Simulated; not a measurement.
# ScLa, RPBE with spin-orbit coupling: a self-consistent calculation at fixed positions

Program: an electronic-structure code (development build), plane waves with its own PAW datasets. The cell is a known structure type with other elements put in, at an estimated volume. It was generated, and needn't be a real material.

## Input

Lengths are in Å, energies in eV and positions fractional. Keys for the starting density, mixing and convergence are left out.

```yaml
crystal:
  lattice:
    - [3.805903, 0.0, 0.0]
    - [0.0, 3.805903, 0.0]
    - [0.0, 0.0, 3.805903]
  atoms:
    - { symbol: Sc, position: [0.0, 0.0, 0.0] }
    - { symbol: La, position: [0.5, 0.5, 0.5] }
kpoints:
  mp_grid: { grid: [5, 5, 5], shift: [0.0, 0.0, 0.0] }
magnetization:
  noncollinear: true
  spin_orbit: true
scf:
  occupations: { method: fermi_dirac }
hamiltonian:
  pseudopotentials: { kind: paw_fr }
  xc: rpbe
basis:
  ecutwfc: 420
```

## Result

- Free energy: -8405.0380 eV per cell, -4202.5190 eV per atom (its zero depends on the PAW datasets)
- Energy extrapolated to zero smearing: -8405.0049 eV per cell
- Valence electrons: 22
- k-points at the start of the run: 10
- Spin: spinor wavefunctions, with every site's spin moment under 0.01 μB

Electrons near each atom are the smooth valence density's integral over a sphere (radii in Å: Sc 1.40, La 1.40). The spheres may overlap, only waves up to 11 Å⁻¹ are summed, and the values aren't ionic charges.

| Atom | Electrons |
|---|---|
| Sc 1 | 9.52 |
| La 2 | 8.36 |

Long-wave Fourier components of the smooth valence density, as its integral over the cell times exp(-iG·r), in electrons:

| h k l | d, Å | Re | Im |
|---|---|---|---|
| 0 0 1 | 3.806 | 1.88 | 0.00 |
| 0 1 0 | 3.806 | 1.88 | 0.00 |
| 1 0 0 | 3.806 | 1.88 | 0.00 |
| 0 1 1 | 2.691 | 8.89 | 0.00 |
| 0 1 -1 | 2.691 | 8.89 | 0.00 |
| 1 0 1 | 2.691 | 8.89 | 0.00 |
| 1 0 -1 | 2.691 | 8.89 | 0.00 |
| 1 1 0 | 2.691 | 8.89 | 0.00 |
| 1 -1 0 | 2.691 | 8.89 | 0.00 |
| 1 1 1 | 2.197 | 2.58 | 0.00 |
| 1 1 -1 | 2.197 | 2.58 | 0.00 |
| 1 -1 1 | 2.197 | 2.58 | 0.00 |
| 1 -1 -1 | 2.197 | 2.58 | 0.00 |
| 0 0 2 | 1.903 | 5.08 | 0.00 |

This state isn't known to be the ground state.
